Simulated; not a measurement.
# Mg8Se8, a composed functional: a self-consistent calculation at fixed positions

Program: an electronic-structure code (development build), plane waves with its own PAW datasets. The cell is a slab in vacuum. It was generated, and needn't be a real material.

## Input

Lengths are in Å, energies in eV and positions fractional. Keys for the starting density, mixing and convergence are left out.

```yaml
crystal:
  lattice:
    - [3.693052, 0.0, 0.0]
    - [-0.00642, -3.823911, 0.0]
    - [0.0, 0.0, 36.90551606]
  atoms:
    - { symbol: Mg, position: [0.233886, 0.722551, 0.24010919] }
    - { symbol: Mg, position: [0.693264, 0.123006, 0.29864476] }
    - { symbol: Mg, position: [0.215527, 0.717341, 0.3788307] }
    - { symbol: Mg, position: [0.709307, 0.183104, 0.4595624] }
    - { symbol: Mg, position: [0.05995, 0.7, 0.5348332] }
    - { symbol: Mg, position: [0.642144, 0.091609, 0.61266442] }
    - { symbol: Mg, position: [0.041556, 0.655466, 0.69008756] }
    - { symbol: Mg, position: [0.540136, 0.164328, 0.76968213] }
    - { symbol: Se, position: [0.825511, 0.212083, 0.23031787] }
    - { symbol: Se, position: [0.222756, 0.714803, 0.30398789] }
    - { symbol: Se, position: [0.672495, 0.215506, 0.38322829] }
    - { symbol: Se, position: [0.095879, 0.728455, 0.45997877] }
    - { symbol: Se, position: [0.546182, 0.238691, 0.54340195] }
    - { symbol: Se, position: [0.044824, 0.525416, 0.62137832] }
    - { symbol: Se, position: [0.521579, 0.115794, 0.69471739] }
    - { symbol: Se, position: [0.932756, 0.631942, 0.76957513] }
kpoints:
  mp_grid: { grid: [5, 5, 1], shift: [0.0, 0.0, 0.0] }
magnetization:
  spin_polarized: false
scf:
  occupations: { method: fermi_dirac }
  lower_state_search: "off"
hamiltonian:
  pseudopotentials: { kind: paw }
  xc: { exchange: r2scan, correlation: pbesol }
efield:
  axis: 3
  dipole_correction: true
basis:
  ecutwfc: 500
```

## Result

- Free energy: -59320.0562 eV per cell, -3707.5035 eV per atom (its zero depends on the PAW datasets)
- Energy extrapolated to zero smearing: -59320.0381 eV per cell
- Valence electrons: 208
- k-points at the start of the run: 13
- Spin: not polarised

Electrons near each atom are the smooth valence density's integral over a sphere (radii in Å: Mg 1.40, Se 1.40). The spheres may overlap, only waves up to 11 Å⁻¹ are summed, and the values aren't ionic charges.

| Atom | Electrons |
|---|---|
| Mg 1 | 9.14 |
| Mg 2 | 9.10 |
| Mg 3 | 8.89 |
| Mg 4 | 9.06 |
| Mg 5 | 8.87 |
| Mg 6 | 9.09 |
| Mg 7 | 8.97 |
| Mg 8 | 9.00 |
| Se 9 | 15.29 |
| Se 10 | 15.42 |
| Se 11 | 15.28 |
| Se 12 | 15.34 |
| Se 13 | 15.28 |
| Se 14 | 15.35 |
| Se 15 | 15.29 |
| Se 16 | 15.28 |

Long-wave Fourier components of the smooth valence density, as its integral over the cell times exp(-iG·r), in electrons:

| h k l | d, Å | Re | Im |
|---|---|---|---|
| 0 0 1 | 36.906 | -100 | -0.37 |
| 0 0 2 | 18.453 | -40.5 | -0.08 |
| 0 0 3 | 12.302 | 20.8 | 2.51 |
| 0 0 4 | 9.226 | 31.9 | -1.48 |
| 0 0 5 | 7.381 | 3.62 | -4.94 |
| 0 0 6 | 6.151 | -23.8 | 4.76 |
| 0 0 7 | 5.272 | -13.4 | 5.34 |
| 0 0 8 | 4.613 | 9.21 | -7.34 |
| 0 0 9 | 4.101 | 20.8 | -4.63 |
| 0 1 0 | 3.824 | 0.10 | -3.75 |
| 0 1 1 | 3.804 | 3.10 | -7.55 |
| 0 1 -1 | 3.804 | -1.92 | 12.3 |
| 0 1 2 | 3.744 | -14.8 | 2.67 |
| 0 1 -2 | 3.744 | 8.65 | -7.56 |

This state isn't known to be the ground state.
